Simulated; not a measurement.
# Se2CrK, PBE: a self-consistent calculation at fixed positions

Program: an electronic-structure code (development build), plane waves with its own PAW datasets. The cell is strained, with displaced atoms. It was generated, and needn't be a real material.

## Input

Lengths are in Å, energies in eV and positions fractional. Keys for the starting density, mixing and convergence are left out.

```yaml
crystal:
  lattice:
    - [-0.089827, 3.879038, -0.040233]
    - [3.386392, -2.017319, -0.035964]
    - [-1.031221, 2.043655, -7.568394]
  atoms:
    - { symbol: Se, position: [0.821982, 0.758891, 0.19457] }
    - { symbol: Se, position: [0.289674, 0.339354, 0.828428] }
    - { symbol: Cr, position: [0.501641, 0.00435, 0.008487] }
    - { symbol: K, position: [0.980469, 0.384407, 0.466575] }
kpoints:
  mp_grid: { grid: [6, 5, 3], shift: [0.0, 0.5, 0.0] }
magnetization:
  spin_polarized: false
scf:
  occupations: { method: fermi_dirac }
  lower_state_search: "off"
hamiltonian:
  pseudopotentials: { kind: paw }
  xc: pbe
basis:
  ecutwfc: 420
```

## Result

- Free energy: -15855.1017 eV per cell, -3963.7754 eV per atom (its zero depends on the PAW datasets)
- Energy extrapolated to zero smearing: -15854.9793 eV per cell
- Valence electrons: 55
- k-points at the start of the run: 46
- Spin: not polarised

Electrons near each atom are the smooth valence density's integral over a sphere (radii in Å: Se 1.40, Cr 1.40, K 1.40). The spheres may overlap, only waves up to 11 Å⁻¹ are summed, and the values aren't ionic charges.

| Atom | Electrons |
|---|---|
| Se 1 | 15.10 |
| Se 2 | 15.01 |
| Cr 3 | 13.11 |
| K 4 | 7.91 |

Long-wave Fourier components of the smooth valence density, as its integral over the cell times exp(-iG·r), in electrons:

| h k l | d, Å | Re | Im |
|---|---|---|---|
| 0 0 1 | 7.562 | 17.4 | -3.23 |
| 0 0 2 | 3.781 | -0.50 | 3.72 |
| 1 -1 1 | 3.384 | -3.36 | -1.99 |
| 0 1 0 | 3.318 | 0.28 | -2.13 |
| 1 -1 0 | 3.274 | 7.26 | 2.01 |
| 1 0 0 | 3.235 | -2.26 | -0.02 |
| 1 0 1 | 3.186 | 4.90 | -10.0 |
| 0 1 -1 | 3.172 | -7.37 | 8.13 |
| 1 -1 2 | 2.932 | -32.6 | 5.26 |
| 0 1 1 | 2.921 | 27.6 | -2.98 |
| 1 0 -1 | 2.800 | -30.9 | 4.93 |
| 1 -1 -1 | 2.730 | 8.67 | -3.52 |
| 1 0 2 | 2.707 | 7.25 | -3.17 |
| 0 1 -2 | 2.645 | -6.62 | 1.14 |

This state isn't known to be the ground state.
